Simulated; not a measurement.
# Al4Cu2Mg2, PBE: a self-consistent calculation at fixed positions

Program: an electronic-structure code (development build), plane waves with its own PAW datasets. The cell is strained, with displaced atoms. It was generated, and needn't be a real material.

## Input

Lengths are in Å, energies in eV and positions fractional. Keys for the starting density, mixing and convergence are left out.

```yaml
crystal:
  lattice:
    - [3.990099, 0.079363, -0.002679]
    - [1.90341, -4.532315, 0.065666]
    - [0.004758, 0.103044, -6.995483]
  atoms:
    - { symbol: Al, position: [0.343337, 0.302489, 0.949178] }
    - { symbol: Al, position: [0.628931, 0.708938, 0.438364] }
    - { symbol: Al, position: [0.6468, 0.721093, 0.065353] }
    - { symbol: Al, position: [0.354837, 0.290281, 0.56848] }
    - { symbol: Cu, position: [0.776654, 0.456786, 0.753573] }
    - { symbol: Cu, position: [0.209444, 0.552507, 0.261896] }
    - { symbol: Mg, position: [0.04764, 0.884408, 0.752576] }
    - { symbol: Mg, position: [0.923933, 0.123908, 0.247672] }
kpoints:
  mp_grid: { grid: [5, 4, 3], shift: [0.5, 0.0, 0.0] }
magnetization:
  spin_polarized: false
scf:
  occupations: { method: fermi_dirac }
  lower_state_search: "off"
hamiltonian:
  pseudopotentials: { kind: paw }
  xc: pbe
basis:
  ecutwfc: 420
```

## Result

- Free energy: -19249.2491 eV per cell, -2406.1561 eV per atom (its zero depends on the PAW datasets)
- Energy extrapolated to zero smearing: -19249.2062 eV per cell
- Valence electrons: 70
- k-points at the start of the run: 31
- Spin: not polarised

Electrons near each atom are the smooth valence density's integral over a sphere (radii in Å: Al 1.40, Cu 1.40, Mg 1.40). The spheres may overlap, only waves up to 11 Å⁻¹ are summed, and the values aren't ionic charges.

| Atom | Electrons |
|---|---|
| Al 1 | 2.26 |
| Al 2 | 2.28 |
| Al 3 | 2.26 |
| Al 4 | 2.26 |
| Cu 5 | 18.89 |
| Cu 6 | 18.92 |
| Mg 7 | 9.01 |
| Mg 8 | 9.02 |

Long-wave Fourier components of the smooth valence density, as the integral over the cell of the density times exp(-iG·r), in electrons:

| h k l | d, Å | Re | Im |
|---|---|---|---|
| 0 0 1 | 6.993 | -0.59 | -0.06 |
| 0 1 0 | 4.568 | -21.5 | 0.68 |
| 0 1 -1 | 3.877 | 0.53 | -0.42 |
| 0 1 1 | 3.774 | 1.29 | -0.57 |
| 1 0 0 | 3.709 | 18.3 | 1.47 |
| 1 1 0 | 3.602 | 14.7 | 0.94 |
| 0 0 2 | 3.497 | -43.5 | 2.86 |
| 1 0 1 | 3.294 | -23.1 | 0.71 |
| 1 0 -1 | 3.260 | 23.2 | 2.17 |
| 1 1 -1 | 3.217 | -23.8 | -1.46 |
| 1 1 1 | 3.188 | 23.9 | -1.21 |
| 0 1 -2 | 2.817 | 17.3 | 2.11 |
| 0 1 2 | 2.738 | 15.4 | -3.04 |
| 1 0 2 | 2.560 | -16.5 | -0.84 |

This state isn't known to be the ground state.
